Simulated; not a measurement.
# BaMg2Li2Si2, PBE: a self-consistent calculation at fixed positions

Program: an electronic-structure code (development build), plane waves with its own PAW datasets. The cell is strained, with displaced atoms. It was generated, and needn't be a real material.

## Input

Lengths are in Å, energies in eV and positions fractional. Keys for the starting density, mixing and convergence are left out.

```yaml
crystal:
  lattice:
    - [2.269534, 3.95211, 0.068148]
    - [-2.33338, 3.988971, 0.067713]
    - [-2.311273, 1.490732, 8.446727]
  atoms:
    - { symbol: Ba, position: [0.00689, 0.995988, 0.012958] }
    - { symbol: Mg, position: [0.889927, 0.239013, 0.598531] }
    - { symbol: Mg, position: [0.140259, 0.705733, 0.412488] }
    - { symbol: Li, position: [0.371574, 0.269551, 0.277474] }
    - { symbol: Li, position: [0.568325, 0.869547, 0.712306] }
    - { symbol: Si, position: [0.758753, 0.473974, 0.288009] }
    - { symbol: Si, position: [0.224508, 0.551659, 0.693313] }
kpoints:
  mp_grid: { grid: [5, 5, 2], shift: [0.5, 0.0, 0.5] }
magnetization:
  spin_polarized: false
scf:
  occupations: { method: fermi_dirac }
  lower_state_search: "off"
hamiltonian:
  pseudopotentials: { kind: paw }
  xc: pbe
basis:
  ecutwfc: 420
```

## Result

- Free energy: -11479.3436 eV per cell, -1639.9062 eV per atom (its zero depends on the PAW datasets)
- Energy extrapolated to zero smearing: -11479.3273 eV per cell
- Valence electrons: 44
- k-points at the start of the run: 25
- Spin: not polarised

Electrons near each atom are the smooth valence density's integral over a sphere (radii in Å: Ba 1.40, Mg 1.40, Li 1.40, Si 1.40). The spheres may overlap, only waves up to 11 Å⁻¹ are summed, and the values aren't ionic charges.

| Atom | Electrons |
|---|---|
| Ba 1 | 7.36 |
| Mg 2 | 9.06 |
| Mg 3 | 9.14 |
| Li 4 | 2.93 |
| Li 5 | 2.78 |
| Si 6 | 3.27 |
| Si 7 | 3.32 |

Long-wave Fourier components of the smooth valence density, as its integral over the cell times exp(-iG·r), in electrons:

| h k l | d, Å | Re | Im |
|---|---|---|---|
| 0 0 1 | 8.421 | -10.4 | -0.31 |
| 0 0 2 | 4.210 | 3.84 | -2.04 |
| 0 1 1 | 3.970 | 11.5 | 2.78 |
| 1 0 0 | 3.917 | 13.3 | -1.92 |
| 1 1 0 | 3.900 | 12.2 | 1.53 |
| 1 1 1 | 3.824 | 2.53 | -1.39 |
| 0 1 0 | 3.803 | 0.64 | -0.39 |
| 1 0 -1 | 3.754 | 1.01 | 0.89 |
| 0 1 2 | 3.411 | -6.69 | -2.09 |
| 1 0 1 | 3.379 | -9.08 | 1.37 |
| 1 1 -1 | 3.309 | -8.92 | -1.14 |
| 1 1 2 | 3.175 | -0.10 | -1.00 |
| 0 1 -1 | 3.115 | 1.32 | -2.70 |
| 1 0 -2 | 3.087 | 1.23 | 0.74 |

This state isn't known to be the ground state.
